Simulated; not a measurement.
# Ru4Al2Nb2Mn3Au3Sb3, PBE: a self-consistent calculation at fixed positions

Program: an electronic-structure code (development build), plane waves with its own PAW datasets. The cell is a stack of two films. It was generated, and needn't be a real material.

## Input

Lengths are in Å, energies in eV and positions fractional. Keys for the starting density, mixing and convergence are left out.

```yaml
crystal:
  lattice:
    - [4.348522, 0.077598, 0.039582]
    - [2.241463, 3.842771, 0.058065]
    - [0.17077, 0.190673, 18.782562]
  atoms:
    - { symbol: Ru, position: [0.355381, 0.271181, 0.161262] }
    - { symbol: Ru, position: [0.688335, 0.627679, 0.335879] }
    - { symbol: Ru, position: [0.727767, 0.576316, 0.071291] }
    - { symbol: Ru, position: [0.966898, 0.933726, 0.240391] }
    - { symbol: Al, position: [0.004034, 0.921928, 0.111834] }
    - { symbol: Al, position: [0.315093, 0.248004, 0.29257] }
    - { symbol: Nb, position: [0.374653, 0.271693, 0.015474] }
    - { symbol: Nb, position: [0.68146, 0.619581, 0.198408] }
    - { symbol: Mn, position: [0.327646, 0.366424, 0.451283] }
    - { symbol: Mn, position: [0.645385, 0.713829, 0.646531] }
    - { symbol: Mn, position: [0.943086, 0.06287, 0.851195] }
    - { symbol: Au, position: [0.938711, 0.090785, 0.398315] }
    - { symbol: Au, position: [0.28034, 0.407789, 0.602493] }
    - { symbol: Au, position: [0.57354, 0.73913, 0.807409] }
    - { symbol: Sb, position: [0.922427, 0.081285, 0.545006] }
    - { symbol: Sb, position: [0.278746, 0.420222, 0.749907] }
    - { symbol: Sb, position: [0.608581, 0.728133, 0.933212] }
kpoints:
  mp_grid: { grid: [5, 5, 1], shift: [0.5, 0.5, 0.0] }
magnetization:
  spin_polarized: false
scf:
  occupations: { method: fermi_dirac }
  lower_state_search: "off"
hamiltonian:
  pseudopotentials: { kind: paw }
  xc: pbe
basis:
  ecutwfc: 420
```

## Result

- Free energy: -104284.6702 eV per cell, -6134.3924 eV per atom (its zero depends on the PAW datasets)
- Energy extrapolated to zero smearing: -104284.1679 eV per cell
- Valence electrons: 243
- k-points at the start of the run: 13
- Spin: not polarised

Electrons near each atom are the smooth valence density's integral over a sphere (radii in Å: Ru 1.40, Al 1.40, Nb 1.40, Mn 1.40, Au 1.40, Sb 1.40). The spheres may overlap, only waves up to 11 Å⁻¹ are summed, and the values aren't ionic charges.

| Atom | Electrons |
|---|---|
| Ru 1 | 15.53 |
| Ru 2 | 15.33 |
| Ru 3 | 15.55 |
| Ru 4 | 15.45 |
| Al 5 | 2.64 |
| Al 6 | 2.55 |
| Nb 7 | 11.33 |
| Nb 8 | 11.91 |
| Mn 9 | 14.19 |
| Mn 10 | 14.22 |
| Mn 11 | 14.28 |
| Au 12 | 18.09 |
| Au 13 | 18.08 |
| Au 14 | 18.25 |
| Sb 15 | 13.14 |
| Sb 16 | 13.12 |
| Sb 17 | 13.46 |

Long-wave Fourier components of the smooth valence density, as its integral over the cell times exp(-iG·r), in electrons:

| h k l | d, Å | Re | Im |
|---|---|---|---|
| 0 0 1 | 18.777 | -4.82 | -5.75 |
| 0 0 2 | 9.389 | -11.4 | -1.83 |
| 0 0 3 | 6.259 | -13.7 | 0.53 |
| 0 0 4 | 4.694 | -20.0 | -8.75 |
| 1 1 0 | 3.832 | -10.1 | -7.24 |
| 0 1 0 | 3.802 | -17.6 | 0.94 |
| 1 1 1 | 3.773 | -16.7 | -28.6 |
| 0 0 5 | 3.756 | 43.4 | -11.2 |
| 0 1 1 | 3.740 | -12.8 | 13.3 |
| 1 1 -1 | 3.736 | -19.0 | -13.6 |
| 1 0 0 | 3.717 | -14.9 | 18.1 |
| 0 1 -1 | 3.712 | 7.75 | 24.3 |
| 1 0 1 | 3.650 | -8.42 | -1.89 |
| 1 0 -1 | 3.643 | -32.5 | 29.0 |

This state isn't known to be the ground state.
